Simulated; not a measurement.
# MnBr, PBE: a self-consistent calculation at fixed positions

Program: an electronic-structure code (development build), plane waves with its own PAW datasets. The cell is a known structure type with other elements put in, then strained and with its atoms displaced. It was generated, and needn't be a real material.

## Input

Lengths are in Å, energies in eV and positions fractional. Keys for the starting density, mixing and convergence are left out.

```yaml
crystal:
  lattice:
    - [3.55457, -0.004459, 0.015289]
    - [-0.004459, 3.543672, 0.003419]
    - [0.015289, 0.003419, 3.526758]
  atoms:
    - { symbol: Mn, position: [0.999266, 0.989961, 0.039174] }
    - { symbol: Br, position: [0.519818, 0.491019, 0.508477] }
kpoints:
  mp_grid: { grid: [5, 5, 5], shift: [0.0, 0.5, 0.0] }
magnetization:
  spin_polarized: false
scf:
  occupations: { method: fermi_dirac }
  lower_state_search: "off"
hamiltonian:
  pseudopotentials: { kind: paw }
  xc: pbe
basis:
  ecutwfc: 420
```

## Result

- Free energy: -6678.9227 eV per cell, -3339.4614 eV per atom (its zero depends on the PAW datasets)
- Energy extrapolated to zero smearing: -6678.7888 eV per cell
- Valence electrons: 22
- k-points at the start of the run: 63
- Spin: not polarised

Electrons near each atom are the smooth valence density's integral over a sphere (radii in Å: Mn 1.40, Br 1.40). The spheres may overlap, only waves up to 11 Å⁻¹ are summed, and the values aren't ionic charges.

| Atom | Electrons |
|---|---|
| Mn 1 | 13.79 |
| Br 2 | 5.97 |

Long-wave Fourier components of the smooth valence density, as its integral over the cell times exp(-iG·r), in electrons:

| h k l | d, Å | Re | Im |
|---|---|---|---|
| 1 0 0 | 3.554 | 7.70 | 0.52 |
| 0 1 0 | 3.544 | 7.66 | 0.51 |
| 0 0 1 | 3.527 | 7.34 | -2.57 |
| 1 0 1 | 2.514 | 10.8 | -2.54 |
| 1 -1 0 | 2.513 | 11.0 | -0.87 |
| 1 1 0 | 2.506 | 11.0 | 0.50 |
| 0 1 1 | 2.502 | 10.9 | -1.67 |
| 0 1 -1 | 2.497 | 10.6 | 3.00 |
| 1 0 -1 | 2.493 | 10.7 | 2.16 |
| 1 -1 1 | 2.051 | 6.60 | -2.14 |
| 1 1 1 | 2.050 | 6.82 | -1.28 |
| 1 -1 -1 | 2.042 | 6.80 | 1.55 |
| 1 1 -1 | 2.036 | 6.54 | 2.40 |
| 2 0 0 | 1.777 | 7.01 | -0.01 |

This state isn't known to be the ground state.
